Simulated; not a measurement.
# ISm, r2SCAN: a self-consistent calculation at fixed positions

Program: an electronic-structure code (development build), plane waves with its own PAW datasets. The cell is a known structure type with other elements put in, then strained and with its atoms displaced. It was generated, and needn't be a real material.

## Input

Lengths are in Å, energies in eV and positions fractional. Keys for the starting density, mixing and convergence are left out.

```yaml
crystal:
  lattice:
    - [4.066235, 0.019297, -0.035772]
    - [0.019297, 4.083557, -0.0056]
    - [-0.035772, -0.0056, 4.093028]
  atoms:
    - { symbol: I, position: [0.994152, 0.974842, 0.024128] }
    - { symbol: Sm, position: [0.604721, 0.464079, 0.519014] }
kpoints:
  mp_grid: { grid: [5, 5, 5], shift: [0.5, 0.5, 0.0] }
magnetization:
  spin_polarized: false
scf:
  occupations: { method: gaussian, width: 0.0518 }
  lower_state_search: standard
hamiltonian:
  pseudopotentials: { kind: paw }
  xc: r2scan
basis:
  ecutwfc: 500
```

## Result

- Free energy: -15783.0036 eV per cell, -7891.5018 eV per atom (its zero depends on the PAW datasets)
- Energy extrapolated to zero smearing: -15783.0008 eV per cell
- Valence electrons: 33
- k-points at the start of the run: 63
- Spin: not polarised

Electrons near each atom are the smooth valence density's integral over a sphere (radii in Å: I 1.40, Sm 1.40). The spheres may overlap, only waves up to 11 Å⁻¹ are summed, and the values aren't ionic charges.

| Atom | Electrons |
|---|---|
| I 1 | 15.14 |
| Sm 2 | 13.76 |

Long-wave Fourier components of the smooth valence density, as its integral over the cell times exp(-iG·r), in electrons:

| h k l | d, Å | Re | Im |
|---|---|---|---|
| 0 0 1 | 4.093 | 1.37 | -0.57 |
| 0 1 0 | 4.083 | 1.57 | -0.52 |
| 1 0 0 | 4.066 | 3.81 | 7.28 |
| 1 0 -1 | 2.910 | 16.9 | -2.50 |
| 1 1 0 | 2.895 | 17.3 | -1.64 |
| 0 1 -1 | 2.894 | 17.3 | 5.84 |
| 0 1 1 | 2.887 | 18.2 | 0.96 |
| 1 -1 0 | 2.868 | 14.9 | -7.63 |
| 1 0 1 | 2.859 | 15.5 | -6.96 |
| 1 1 -1 | 2.380 | 1.10 | 4.75 |
| 1 -1 -1 | 2.360 | 3.09 | 4.81 |
| 1 1 1 | 2.348 | 2.23 | 3.77 |
| 1 -1 1 | 2.337 | 3.97 | 3.40 |
| 0 0 2 | 2.046 | 11.7 | -3.29 |

This state isn't known to be the ground state.
